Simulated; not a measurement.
# Sc2Au2Ge2, PBE with spin-orbit coupling: a self-consistent calculation at fixed positions

Program: an electronic-structure code (development build), plane waves with its own PAW datasets. The cell is a known structure type with other elements put in, then strained and with its atoms displaced. It was generated, and needn't be a real material.

## Input

Lengths are in Å, energies in eV and positions fractional. Keys for the starting density, mixing and convergence are left out.

```yaml
crystal:
  lattice:
    - [4.26228, -0.005166, -0.005892]
    - [-2.135614, 3.682319, -0.001738]
    - [-0.009516, -0.008735, 6.905525]
  atoms:
    - { symbol: Sc, position: [0.909151, 0.887266, 0.499802] }
    - { symbol: Au, position: [0.676096, 0.337548, 0.205748] }
    - { symbol: Au, position: [0.690896, 0.356873, 0.796719] }
    - { symbol: Sc, position: [0.043226, 0.918835, 0.043559] }
    - { symbol: Ge, position: [0.329429, 0.612566, 0.326123] }
    - { symbol: Ge, position: [0.300077, 0.573134, 0.727302] }
kpoints:
  mp_grid: { grid: [5, 5, 3], shift: [0.5, 0.5, 0.5] }
magnetization:
  noncollinear: true
  spin_orbit: true
scf:
  occupations: { method: methfessel_paxton, width: 0.0122 }
hamiltonian:
  pseudopotentials: { kind: paw_fr }
  xc: pbe
basis:
  ecutwfc: 420
```

## Result

- Free energy: -39237.9105 eV per cell, -6539.6518 eV per atom (its zero depends on the PAW datasets)
- Energy extrapolated to zero smearing: -39237.9105 eV per cell
- Valence electrons: 88
- k-points at the start of the run: 38
- Spin: spinor wavefunctions, with every site's spin moment under 0.01 μB

Electrons near each atom are the smooth valence density's integral over a sphere (radii in Å: Sc 1.40, Au 1.40, Ge 1.40). The spheres may overlap, only waves up to 11 Å⁻¹ are summed, and the values aren't ionic charges.

| Atom | Electrons |
|---|---|
| Sc 1 | 9.69 |
| Au 2 | 18.22 |
| Au 3 | 18.18 |
| Sc 4 | 9.76 |
| Ge 5 | 13.33 |
| Ge 6 | 13.39 |

Long-wave Fourier components of the smooth valence density, as the integral over the cell of the density times exp(-iG·r), in electrons:

| h k l | d, Å | Re | Im |
|---|---|---|---|
| 0 0 1 | 6.905 | 1.58 | -1.37 |
| 1 -1 0 | 3.692 | -5.30 | -8.48 |
| 1 0 0 | 3.684 | -6.29 | 7.32 |
| 0 1 0 | 3.680 | -21.4 | -2.07 |
| 0 0 2 | 3.453 | -24.9 | 2.24 |
| 1 -1 -1 | 3.257 | -2.26 | -15.2 |
| 1 0 -1 | 3.256 | -0.27 | 6.01 |
| 1 -1 1 | 3.255 | -6.83 | -16.3 |
| 0 1 -1 | 3.251 | -0.12 | -5.80 |
| 1 0 1 | 3.246 | 1.18 | 6.95 |
| 0 1 1 | 3.244 | 2.74 | -15.6 |
| 1 0 -2 | 2.524 | 17.7 | 4.02 |
| 1 -1 -2 | 2.523 | 25.5 | 0.04 |
| 0 1 -2 | 2.521 | 31.1 | 18.4 |

This state isn't known to be the ground state.
